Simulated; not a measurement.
# Lu2Si2Au2, a composed functional: a self-consistent calculation at fixed positions

Program: an electronic-structure code (development build), plane waves with its own PAW datasets. The cell matches entry 1510227 of the Crystallography Open Database, at 1.035 times its volume per atom.

## Input

Lengths are in Å, energies in eV and positions fractional. Keys for the starting density, mixing and convergence are left out.

```yaml
crystal:
  lattice:
    - [4.31596118, 0.0, 0.0]
    - [-2.15798059, 3.73773162, 0.0]
    - [0.0, 0.0, 7.23305329]
  atoms:
    - { symbol: Lu, position: [0.0, 0.0, 0.0] }
    - { symbol: Lu, position: [0.0, 0.0, 0.5] }
    - { symbol: Si, position: [0.3333, 0.6667, 0.295] }
    - { symbol: Si, position: [0.3334, 0.6667, 0.705] }
    - { symbol: Au, position: [0.6667, 0.3333, 0.222] }
    - { symbol: Au, position: [0.6666, 0.3333, 0.778] }
kpoints:
  mp_grid: { grid: [5, 5, 3], shift: [0.0, 0.0, 0.5] }
magnetization:
  spin_polarized: false
scf:
  occupations: { method: fermi_dirac }
  lower_state_search: "off"
hamiltonian:
  pseudopotentials: { kind: paw }
  xc: { exchange: { pbe: 0.54, slater: 0.46 }, correlation: pbe }
basis:
  ecutwfc: 420
```

## Result

- Free energy: -56358.6747 eV per cell, -9393.1125 eV per atom (its zero depends on the PAW datasets)
- Energy extrapolated to zero smearing: -56358.6540 eV per cell
- Valence electrons: 96
- k-points at the start of the run: 24
- Spin: not polarised

Electrons near each atom are the smooth valence density's integral over a sphere (radii in Å: Lu 1.40, Si 1.40, Au 1.40). The spheres may overlap, only waves up to 11 Å⁻¹ are summed, and the values aren't ionic charges.

| Atom | Electrons |
|---|---|
| Lu 1 | 22.85 |
| Lu 2 | 22.93 |
| Si 3 | 3.42 |
| Si 4 | 3.42 |
| Au 5 | 18.04 |
| Au 6 | 18.04 |

Long-wave Fourier components of the smooth valence density, as the integral over the cell of the density times exp(-iG·r), in electrons:

| h k l | d, Å | Re | Im |
|---|---|---|---|
| 0 0 1 | 7.233 | 4.26 | 0.00 |
| 1 0 0 | 3.738 | 22.8 | 20.8 |
| 1 -1 0 | 3.738 | 22.8 | -20.8 |
| 0 1 0 | 3.738 | 22.9 | -20.8 |
| 0 0 2 | 3.616 | 9.85 | 0.00 |
| 1 0 1 | 3.321 | -1.84 | 4.54 |
| 1 0 -1 | 3.321 | -1.84 | 4.56 |
| 1 -1 1 | 3.321 | -1.84 | -4.54 |
| 1 -1 -1 | 3.321 | -1.84 | -4.56 |
| 0 1 1 | 3.321 | -1.84 | -4.55 |
| 0 1 -1 | 3.321 | -1.84 | -4.55 |
| 1 0 2 | 2.599 | 41.2 | -15.5 |
| 1 0 -2 | 2.599 | 41.2 | -15.5 |
| 1 -1 2 | 2.599 | 41.2 | 15.5 |

This state isn't known to be the ground state.
